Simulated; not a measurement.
# Rh2BSiDy, r2SCAN: a self-consistent calculation at fixed positions

Program: an electronic-structure code (development build), plane waves with its own PAW datasets. The cell is a crystal's, with a point defect. It was generated, and needn't be a real material.

## Input

Lengths are in Å, energies in eV and positions fractional. Keys for the starting density, mixing and convergence are left out.

```yaml
crystal:
  lattice:
    - [0.006123, 3.946386, 0.004804]
    - [3.943471, 0.006123, -0.001896]
    - [1.977137, 1.970322, -4.861649]
  atoms:
    - { symbol: Rh, position: [0.777555, 0.203774, 0.516317] }
    - { symbol: Rh, position: [0.256923, 0.731536, 0.501984] }
    - { symbol: B, position: [0.431256, 0.351704, 0.235812] }
    - { symbol: Si, position: [0.653168, 0.688321, 0.71331] }
    - { symbol: Dy, position: [0.960933, 0.950459, 0.025426] }
kpoints:
  mp_grid: { grid: [5, 5, 4], shift: [0.5, 0.0, 0.5] }
magnetization:
  spin_polarized: false
scf:
  occupations: { method: fermi_dirac }
  lower_state_search: standard
hamiltonian:
  pseudopotentials: { kind: paw }
  xc: r2scan
basis:
  ecutwfc: 500
```

## Result

- Free energy: -24241.7407 eV per cell, -4848.3481 eV per atom (its zero depends on the PAW datasets)
- Energy extrapolated to zero smearing: -24241.5900 eV per cell
- Valence electrons: 61
- k-points at the start of the run: 50
- Spin: not polarised

Electrons near each atom are the smooth valence density's integral over a sphere (radii in Å: Rh 1.40, B 1.15, Si 1.40, Dy 1.40). The spheres may overlap, only waves up to 11 Å⁻¹ are summed, and the values aren't ionic charges.

| Atom | Electrons |
|---|---|
| Rh 1 | 16.88 |
| Rh 2 | 16.72 |
| B 3 | 2.55 |
| Si 4 | 5.13 |
| Dy 5 | 17.85 |

Long-wave Fourier components of the smooth valence density, as its integral over the cell times exp(-iG·r), in electrons:

| h k l | d, Å | Re | Im |
|---|---|---|---|
| 0 0 1 | 4.863 | -12.5 | -0.71 |
| 1 0 0 | 3.660 | 12.9 | 4.03 |
| 0 1 1 | 3.656 | 10.2 | 1.96 |
| 1 0 1 | 3.654 | 9.53 | 1.96 |
| 0 1 0 | 3.653 | 14.1 | 5.01 |
| 1 1 1 | 2.794 | -7.14 | 3.35 |
| 1 -1 0 | 2.785 | -5.11 | 4.99 |
| 1 0 -1 | 2.508 | 10.5 | 3.60 |
| 0 1 2 | 2.506 | 11.7 | 0.39 |
| 0 1 -1 | 2.503 | 8.60 | 3.71 |
| 1 0 2 | 2.502 | 14.9 | -1.08 |
| 0 0 2 | 2.432 | 25.8 | -5.87 |
| 1 1 0 | 2.424 | 26.1 | 7.78 |
| 1 1 2 | 2.421 | 27.6 | 1.76 |

This state isn't known to be the ground state.
